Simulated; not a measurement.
# AgPd2Al3, PBE: a self-consistent calculation at fixed positions

Program: an electronic-structure code (development build), plane waves with its own PAW datasets. The cell is a slab in vacuum. It was generated, and needn't be a real material.

## Input

Lengths are in Å, energies in eV and positions fractional. Keys for the starting density, mixing and convergence are left out.

```yaml
crystal:
  lattice:
    - [5.227309, 0.0, 0.0]
    - [-0.020993, -4.109823, 0.0]
    - [0.0, 0.0, 16.538843]
  atoms:
    - { symbol: Ag, position: [0.895355, 0.996853, 0.04766] }
    - { symbol: Pd, position: [0.935709, 0.004087, 0.224001] }
    - { symbol: Pd, position: [0.419041, 0.001493, 0.138176] }
    - { symbol: Al, position: [0.409666, 0.474111, 0.039279] }
    - { symbol: Al, position: [0.179961, 0.490623, 0.178504] }
    - { symbol: Al, position: [0.686929, 0.490218, 0.182428] }
kpoints:
  mp_grid: { grid: [4, 5, 1], shift: [0.5, 0.0, 0.0] }
magnetization:
  spin_polarized: false
scf:
  occupations: { method: fermi_dirac, width: 0.0615 }
  lower_state_search: "off"
hamiltonian:
  pseudopotentials: { kind: paw }
  xc: pbe
basis:
  ecutwfc: 420
```

## Result

- Free energy: -23148.0434 eV per cell, -3858.0072 eV per atom (its zero depends on the PAW datasets)
- Energy extrapolated to zero smearing: -23148.0264 eV per cell
- Valence electrons: 64
- k-points at the start of the run: 10
- Spin: not polarised

Electrons near each atom are the smooth valence density's integral over a sphere (radii in Å: Ag 1.40, Pd 1.40, Al 1.40). The spheres may overlap, only waves up to 11 Å⁻¹ are summed, and the values aren't ionic charges.

| Atom | Electrons |
|---|---|
| Ag 1 | 17.86 |
| Pd 2 | 17.33 |
| Pd 3 | 17.49 |
| Al 4 | 1.88 |
| Al 5 | 2.38 |
| Al 6 | 2.25 |

Long-wave Fourier components of the smooth valence density, as its integral over the cell times exp(-iG·r), in electrons:

| h k l | d, Å | Re | Im |
|---|---|---|---|
| 0 0 1 | 16.539 | 37.3 | -42.4 |
| 0 0 2 | 8.269 | -5.02 | -37.1 |
| 0 0 3 | 5.513 | -12.8 | -7.59 |
| 1 0 0 | 5.227 | 12.3 | 7.69 |
| 1 0 1 | 4.984 | 7.63 | -2.39 |
| 1 0 -1 | 4.984 | 1.68 | 11.9 |
| 1 0 2 | 4.418 | -1.66 | 4.69 |
| 1 0 -2 | 4.418 | -1.28 | 1.09 |
| 0 0 4 | 4.135 | 3.42 | 0.55 |
| 0 1 0 | 4.110 | 39.8 | -0.57 |
| 0 1 1 | 3.989 | 22.9 | -26.6 |
| 0 1 -1 | 3.989 | 24.1 | 26.4 |
| 1 0 3 | 3.793 | 9.17 | 17.0 |
| 1 0 -3 | 3.793 | 12.4 | -0.36 |

This state isn't known to be the ground state.
